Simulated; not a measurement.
# NBiCa3, a composed functional: a self-consistent calculation at fixed positions

Program: an electronic-structure code (development build), plane waves with its own PAW datasets. The cell is strained, with displaced atoms. It was generated, and needn't be a real material.

## Input

Lengths are in Å, energies in eV and positions fractional. Keys for the starting density, mixing and convergence are left out.

```yaml
crystal:
  lattice:
    - [4.760473, 0.001532, -0.035265]
    - [0.001532, 4.908266, -0.15564]
    - [-0.035265, -0.15564, 4.885395]
  atoms:
    - { symbol: "N", position: [0.489973, 0.562125, 0.475296] }
    - { symbol: Bi, position: [0.0123, 0.006117, 0.998286] }
    - { symbol: Ca, position: [0.974159, 0.520818, 0.517999] }
    - { symbol: Ca, position: [0.461718, 0.023798, 0.543982] }
    - { symbol: Ca, position: [0.492256, 0.486879, 0.03591] }
kpoints:
  mp_grid: { grid: [4, 4, 4], shift: [0.5, 0.0, 0.0] }
magnetization:
  spin_polarized: false
scf:
  occupations: { method: methfessel_paxton, width: 0.1255 }
  lower_state_search: "off"
hamiltonian:
  pseudopotentials: { kind: paw }
  xc:
    exchange: { pbe: { weight: 1.0, kappa: 1.287, mu: 0.1959 } }
    correlation: pbe
basis:
  ecutwfc: 420
```

## Result

- Free energy: -18192.8109 eV per cell, -3638.5622 eV per atom (its zero depends on the PAW datasets)
- Energy extrapolated to zero smearing: -18192.8109 eV per cell
- Valence electrons: 50
- k-points at the start of the run: 32
- Spin: not polarised

Electrons near each atom are the smooth valence density's integral over a sphere (radii in Å: N 1.02, Bi 1.40, Ca 1.40). The spheres may overlap, only waves up to 11 Å⁻¹ are summed, and the values aren't ionic charges.

| Atom | Electrons |
|---|---|
| N 1 | 4.79 |
| Bi 2 | 13.04 |
| Ca 3 | 8.58 |
| Ca 4 | 8.59 |
| Ca 5 | 8.65 |

Long-wave Fourier components of the smooth valence density, as its integral over the cell times exp(-iG·r), in electrons:

| h k l | d, Å | Re | Im |
|---|---|---|---|
| 0 1 0 | 4.901 | -0.29 | 0.55 |
| 0 0 1 | 4.878 | -0.44 | 0.65 |
| 1 0 0 | 4.760 | -0.62 | -2.14 |
| 0 1 -1 | 3.572 | 6.92 | -5.50 |
| 1 0 -1 | 3.432 | 6.43 | -1.49 |
| 1 -1 0 | 3.415 | 7.16 | -2.97 |
| 1 1 0 | 3.414 | 6.53 | -2.29 |
| 1 0 1 | 3.382 | 6.73 | 0.83 |
| 0 1 1 | 3.352 | 6.99 | 0.77 |
| 1 1 -1 | 2.872 | 20.0 | 5.28 |
| 1 -1 1 | 2.843 | 20.5 | -1.95 |
| 1 -1 -1 | 2.754 | 18.0 | 4.99 |
| 1 1 1 | 2.728 | 19.2 | -2.05 |
| 0 2 0 | 2.450 | 21.6 | -4.29 |

This state isn't known to be the ground state.
